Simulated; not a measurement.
# Mg2Lu2As2, PBEsol: a self-consistent calculation at fixed positions

Program: an electronic-structure code (development build), plane waves with its own PAW datasets. The cell is a known structure type with other elements put in, then strained and with its atoms displaced. It was generated, and needn't be a real material.

## Input

Lengths are in Å, energies in eV and positions fractional. Keys for the starting density, mixing and convergence are left out.

```yaml
crystal:
  lattice:
    - [4.420659, 0.06571, -0.033784]
    - [0.06571, 4.461152, -0.030718]
    - [-0.054535, -0.049586, 7.303583]
  atoms:
    - { symbol: Mg, position: [0.936197, 0.999898, 0.990787] }
    - { symbol: Mg, position: [0.524399, 0.46817, 0.01499] }
    - { symbol: Lu, position: [0.468239, 0.021046, 0.642567] }
    - { symbol: Lu, position: [0.019621, 0.473524, 0.402034] }
    - { symbol: As, position: [0.420039, 0.073445, 0.22039] }
    - { symbol: As, position: [0.107851, 0.595394, 0.796206] }
kpoints:
  mp_grid: { grid: [4, 4, 3], shift: [0.0, 0.5, 0.0] }
magnetization:
  spin_polarized: false
scf:
  occupations: { method: fermi_dirac, width: 0.0823 }
  lower_state_search: "off"
hamiltonian:
  pseudopotentials: { kind: paw }
  xc: pbesol
basis:
  ecutwfc: 420
```

## Result

- Free energy: -42674.5386 eV per cell, -7112.4231 eV per atom (its zero depends on the PAW datasets)
- Energy extrapolated to zero smearing: -42674.4884 eV per cell
- Valence electrons: 100
- k-points at the start of the run: 24
- Spin: not polarised

Electrons near each atom are the smooth valence density's integral over a sphere (radii in Å: Mg 1.40, Lu 1.40, As 1.40). The spheres may overlap, only waves up to 11 Å⁻¹ are summed, and the values aren't ionic charges.

| Atom | Electrons |
|---|---|
| Mg 1 | 9.11 |
| Mg 2 | 9.17 |
| Lu 3 | 22.79 |
| Lu 4 | 22.75 |
| As 5 | 14.11 |
| As 6 | 14.20 |

Long-wave Fourier components of the smooth valence density, as its integral over the cell times exp(-iG·r), in electrons:

| h k l | d, Å | Re | Im |
|---|---|---|---|
| 0 0 1 | 7.303 | -8.35 | 4.05 |
| 0 1 0 | 4.459 | 1.16 | -6.32 |
| 1 0 0 | 4.419 | -1.54 | -15.8 |
| 0 1 -1 | 3.829 | 14.4 | -4.16 |
| 1 0 -1 | 3.806 | -6.67 | 11.6 |
| 0 1 1 | 3.784 | -8.42 | 11.3 |
| 1 0 1 | 3.756 | -0.61 | -0.58 |
| 0 0 2 | 3.651 | -2.52 | 0.92 |
| 1 1 0 | 3.186 | -34.9 | 10.9 |
| 1 -1 0 | 3.094 | -35.9 | -8.06 |
| 1 1 -1 | 2.942 | 44.2 | 3.73 |
| 1 1 1 | 2.899 | 25.7 | 10.4 |
| 1 -1 -1 | 2.850 | 33.6 | 5.77 |
| 1 -1 1 | 2.847 | 29.7 | -8.70 |

This state isn't known to be the ground state.
